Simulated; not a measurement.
# Ba3Cd2As4, PBE: a self-consistent calculation at fixed positions

Program: an electronic-structure code (development build), plane waves with its own PAW datasets. The cell is disordered. It was generated, and needn't be a real material.

## Input

Lengths are in Å, energies in eV and positions fractional. Keys for the starting density, mixing and convergence are left out.

```yaml
crystal:
  lattice:
    - [6.366934, 0.023454, -0.185368]
    - [-0.238497, 6.096255, -1.189489]
    - [-0.268043, 1.756569, 6.62539]
  atoms:
    - { symbol: Ba, position: [0.468765, 0.330383, 0.888602] }
    - { symbol: Ba, position: [0.765441, 0.801379, 0.649216] }
    - { symbol: Ba, position: [0.251678, 0.055431, 0.439895] }
    - { symbol: Cd, position: [0.001437, 0.464669, 0.128624] }
    - { symbol: Cd, position: [0.395087, 0.564425, 0.363571] }
    - { symbol: As, position: [0.002053, 0.990466, 0.028036] }
    - { symbol: As, position: [0.6763, 0.750428, 0.114162] }
    - { symbol: As, position: [0.870704, 0.310574, 0.587803] }
    - { symbol: As, position: [0.736934, 0.135388, 0.266275] }
kpoints:
  mp_grid: { grid: [3, 3, 3], shift: [0.5, 0.5, 0.5] }
magnetization:
  spin_polarized: false
scf:
  occupations: { method: fermi_dirac }
  lower_state_search: "off"
hamiltonian:
  pseudopotentials: { kind: paw }
  xc: pbe
basis:
  ecutwfc: 420
```

## Result

- Free energy: -53784.7488 eV per cell, -5976.0832 eV per atom (its zero depends on the PAW datasets)
- Energy extrapolated to zero smearing: -53784.6681 eV per cell
- Valence electrons: 130
- k-points at the start of the run: 14
- Spin: not polarised

Electrons near each atom are the smooth valence density's integral over a sphere (radii in Å: Ba 1.40, Cd 1.40, As 1.40). The spheres may overlap, only waves up to 11 Å⁻¹ are summed, and the values aren't ionic charges.

| Atom | Electrons |
|---|---|
| Ba 1 | 7.38 |
| Ba 2 | 7.45 |
| Ba 3 | 7.43 |
| Cd 4 | 18.73 |
| Cd 5 | 18.78 |
| As 6 | 13.92 |
| As 7 | 14.03 |
| As 8 | 13.95 |
| As 9 | 14.08 |

Long-wave Fourier components of the smooth valence density, as its integral over the cell times exp(-iG·r), in electrons:

| h k l | d, Å | Re | Im |
|---|---|---|---|
| 0 0 1 | 6.830 | 5.50 | -36.6 |
| 1 0 0 | 6.354 | 12.8 | 22.7 |
| 0 1 0 | 6.200 | -11.1 | -7.24 |
| 1 0 -1 | 4.809 | 15.7 | 5.37 |
| 0 1 1 | 4.749 | 11.0 | 16.8 |
| 1 0 1 | 4.509 | 16.8 | 8.57 |
| 1 -1 0 | 4.493 | 5.37 | 26.3 |
| 0 1 -1 | 4.447 | 0.38 | 0.69 |
| 1 1 0 | 4.383 | 9.30 | -4.21 |
| 1 -1 -1 | 3.926 | -8.49 | -12.5 |
| 1 1 1 | 3.693 | -11.3 | 3.50 |
| 1 1 -1 | 3.685 | -20.9 | 9.13 |
| 1 -1 1 | 3.602 | 31.3 | -1.92 |
| 0 0 2 | 3.415 | 5.82 | -19.2 |

This state isn't known to be the ground state.
